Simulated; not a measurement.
# Mg4Li4N4, PBE: a self-consistent calculation at fixed positions

Program: an electronic-structure code (development build), plane waves with its own PAW datasets. The cell is strained, with displaced atoms. It was generated, and needn't be a real material.

## Input

Lengths are in Å, energies in eV and positions fractional. Keys for the starting density, mixing and convergence are left out.

```yaml
crystal:
  lattice:
    - [6.93636, 0.097647, -0.021954]
    - [0.047836, 3.543736, -0.056176]
    - [-0.015377, -0.080321, 4.988576]
  atoms:
    - { symbol: Mg, position: [0.171221, 0.25899, 0.995388] }
    - { symbol: Mg, position: [0.32299, 0.741762, 0.488986] }
    - { symbol: Mg, position: [0.660592, 0.199017, 0.469695] }
    - { symbol: Mg, position: [0.84442, 0.769368, 0.955113] }
    - { symbol: Li, position: [0.085897, 0.218551, 0.56424] }
    - { symbol: Li, position: [0.416049, 0.683941, 0.079008] }
    - { symbol: Li, position: [0.582152, 0.20108, 0.930163] }
    - { symbol: Li, position: [0.906974, 0.794498, 0.497405] }
    - { symbol: "N", position: [0.382385, 0.267721, 0.251305] }
    - { symbol: "N", position: [0.100346, 0.774923, 0.746211] }
    - { symbol: "N", position: [0.872492, 0.261483, 0.243815] }
    - { symbol: "N", position: [0.621505, 0.786141, 0.738578] }
kpoints:
  mp_grid: { grid: [3, 5, 4], shift: [0.5, 0.5, 0.0] }
magnetization:
  spin_polarized: false
scf:
  occupations: { method: methfessel_paxton, width: 0.1157 }
  lower_state_search: "off"
hamiltonian:
  pseudopotentials: { kind: paw }
  xc: pbe
basis:
  ecutwfc: 420
```

## Result

- Free energy: -10054.5877 eV per cell, -837.8823 eV per atom (its zero depends on the PAW datasets)
- Energy extrapolated to zero smearing: -10054.5877 eV per cell
- Valence electrons: 72
- k-points at the start of the run: 31
- Spin: not polarised

Electrons near each atom are the smooth valence density's integral over a sphere (radii in Å: Mg 1.40, Li 1.40, N 1.02). The spheres may overlap, only waves up to 11 Å⁻¹ are summed, and the values aren't ionic charges.

| Atom | Electrons |
|---|---|
| Mg 1 | 9.58 |
| Mg 2 | 9.56 |
| Mg 3 | 9.80 |
| Mg 4 | 9.78 |
| Li 5 | 3.80 |
| Li 6 | 3.88 |
| Li 7 | 3.91 |
| Li 8 | 3.86 |
| N 9 | 4.94 |
| N 10 | 4.96 |
| N 11 | 4.82 |
| N 12 | 4.91 |

Long-wave Fourier components of the smooth valence density, as the integral over the cell of the density times exp(-iG·r), in electrons:

| h k l | d, Å | Re | Im |
|---|---|---|---|
| 1 0 0 | 6.934 | 0.65 | -0.06 |
| 0 0 1 | 4.987 | -0.80 | 1.15 |
| 1 0 -1 | 4.059 | 10.7 | -4.06 |
| 1 0 1 | 4.038 | 7.44 | 3.39 |
| 0 1 0 | 3.541 | 4.11 | 0.12 |
| 2 0 0 | 3.467 | -9.37 | 0.12 |
| 1 1 0 | 3.189 | -0.23 | 6.11 |
| 1 -1 0 | 3.119 | 0.58 | 2.88 |
| 0 1 -1 | 2.932 | 11.8 | -4.07 |
| 2 0 -1 | 2.854 | -12.3 | -0.10 |
| 0 1 1 | 2.845 | -16.2 | 1.17 |
| 2 0 1 | 2.839 | 14.1 | 2.55 |
| 1 1 -1 | 2.726 | -17.5 | 3.70 |
| 1 -1 1 | 2.675 | 21.4 | 2.87 |

This state isn't known to be the ground state.
